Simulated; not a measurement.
# AlTa3, RPBE: a self-consistent calculation at fixed positions

Program: an electronic-structure code (development build), plane waves with its own PAW datasets. The cell is a known structure type with other elements put in, then strained and with its atoms displaced. It was generated, and needn't be a real material.

## Input

Lengths are in Å, energies in eV and positions fractional. Keys for the starting density, mixing and convergence are left out.

```yaml
crystal:
  lattice:
    - [-0.02575, 4.688013, 0.050197]
    - [4.527442, -0.02575, 0.004093]
    - [2.246881, 2.282498, -4.34045]
  atoms:
    - { symbol: Al, position: [0.988378, 0.99703, 0.002098] }
    - { symbol: Ta, position: [0.492253, 0.501927, 0.005864] }
    - { symbol: Ta, position: [0.248294, 0.747172, 0.501735] }
    - { symbol: Ta, position: [0.738514, 0.257139, 0.493641] }
kpoints:
  mp_grid: { grid: [4, 5, 4], shift: [0.5, 0.0, 0.0] }
magnetization:
  spin_polarized: false
scf:
  occupations: { method: fermi_dirac, width: 0.0361 }
  lower_state_search: "off"
hamiltonian:
  pseudopotentials: { kind: paw }
  xc: rpbe
basis:
  ecutwfc: 420
```

## Result

- Free energy: -30372.9940 eV per cell, -7593.2485 eV per atom (its zero depends on the PAW datasets)
- Energy extrapolated to zero smearing: -30372.9816 eV per cell
- Valence electrons: 42
- k-points at the start of the run: 40
- Spin: not polarised

Electrons near each atom are the smooth valence density's integral over a sphere (radii in Å: Al 1.40, Ta 1.40). The spheres may overlap, only waves up to 11 Å⁻¹ are summed, and the values aren't ionic charges.

| Atom | Electrons |
|---|---|
| Al 1 | 1.85 |
| Ta 2 | 10.84 |
| Ta 3 | 10.79 |
| Ta 4 | 10.79 |

Long-wave Fourier components of the smooth valence density, as its integral over the cell times exp(-iG·r), in electrons:

| h k l | d, Å | Re | Im |
|---|---|---|---|
| 0 0 1 | 4.367 | -7.80 | -0.63 |
| 1 0 0 | 4.168 | -8.15 | -0.36 |
| 1 0 1 | 4.093 | -6.52 | 0.03 |
| 0 1 0 | 4.023 | -8.00 | 0.14 |
| 0 1 1 | 4.016 | -7.33 | 0.44 |
| 1 -1 0 | 3.275 | -6.33 | -0.31 |
| 1 1 1 | 3.238 | -6.28 | -0.55 |
| 1 -1 -1 | 2.637 | 16.5 | 0.98 |
| 1 1 0 | 2.622 | 16.3 | 0.51 |
| 1 -1 1 | 2.603 | 16.1 | 0.88 |
| 1 1 2 | 2.581 | 15.9 | 0.41 |
| 1 0 -1 | 2.498 | -4.75 | -0.41 |
| 0 1 -1 | 2.451 | -4.17 | -0.14 |
| 1 0 2 | 2.449 | -5.50 | 0.07 |

This state isn't known to be the ground state.
